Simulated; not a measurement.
# Rb3Au3As2Ge, r2SCAN: a self-consistent calculation at fixed positions

Program: an electronic-structure code (development build), plane waves with its own PAW datasets. The cell is a crystal's, with a point defect. It was generated, and needn't be a real material.

## Input

Lengths are in Å, energies in eV and positions fractional. Keys for the starting density, mixing and convergence are left out.

```yaml
crystal:
  lattice:
    - [3.289213, 5.755616, -0.16968]
    - [-3.335272, 5.782209, -0.104178]
    - [-3.393422, 1.758838, 7.093875]
  atoms:
    - { symbol: Rb, position: [0.508267, 0.999794, 0.504642] }
    - { symbol: Rb, position: [0.061862, 0.838371, 0.256144] }
    - { symbol: Rb, position: [0.919186, 0.156832, 0.756557] }
    - { symbol: Au, position: [0.497756, 0.502428, 0.997618] }
    - { symbol: Au, position: [0.993851, 0.499742, 0.001623] }
    - { symbol: Au, position: [0.518975, 0.977056, 0.990287] }
    - { symbol: As, position: [0.236581, 0.518504, 0.73995] }
    - { symbol: As, position: [0.742325, 0.492296, 0.263222] }
    - { symbol: Ge, position: [0.376954, 0.257817, 0.102416] }
kpoints:
  mp_grid: { grid: [4, 4, 3], shift: [0.5, 0.0, 0.0] }
magnetization:
  spin_polarized: false
scf:
  occupations: { method: fermi_dirac }
  lower_state_search: "off"
hamiltonian:
  pseudopotentials: { kind: paw }
  xc: r2scan
basis:
  ecutwfc: 500
```

## Result

- Free energy: -63355.8599 eV per cell, -7039.5400 eV per atom (its zero depends on the PAW datasets)
- Energy extrapolated to zero smearing: -63355.8053 eV per cell
- Valence electrons: 128
- k-points at the start of the run: 24
- Spin: not polarised

Electrons near each atom are the smooth valence density's integral over a sphere (radii in Å: Rb 1.40, Au 1.40, As 1.40, Ge 1.40). The spheres may overlap, only waves up to 11 Å⁻¹ are summed, and the values aren't ionic charges.

| Atom | Electrons |
|---|---|
| Rb 1 | 7.48 |
| Rb 2 | 7.47 |
| Rb 3 | 7.46 |
| Au 4 | 18.19 |
| Au 5 | 18.11 |
| Au 6 | 18.01 |
| As 7 | 14.03 |
| As 8 | 13.96 |
| Ge 9 | 14.63 |

Long-wave Fourier components of the smooth valence density, as its integral over the cell times exp(-iG·r), in electrons:

| h k l | d, Å | Re | Im |
|---|---|---|---|
| 0 0 1 | 7.099 | 52.8 | -6.44 |
| 1 1 0 | 5.633 | -18.2 | 9.47 |
| 0 1 1 | 5.555 | -20.2 | -6.13 |
| 1 0 0 | 5.468 | -19.1 | -5.15 |
| 1 0 -1 | 5.130 | -31.0 | -9.82 |
| 0 1 0 | 5.083 | -28.7 | -8.56 |
| 1 1 1 | 4.968 | -29.1 | 9.49 |
| 1 1 -1 | 4.010 | -2.16 | 2.02 |
| 0 1 2 | 3.899 | -2.56 | 0.03 |
| 1 0 1 | 3.819 | -1.17 | 0.16 |
| 0 0 2 | 3.550 | 15.4 | -7.59 |
| 1 0 -2 | 3.487 | -18.4 | -6.19 |
| 0 1 -1 | 3.437 | -16.5 | -8.05 |
| 1 1 2 | 3.348 | -17.8 | 7.57 |

This state isn't known to be the ground state.
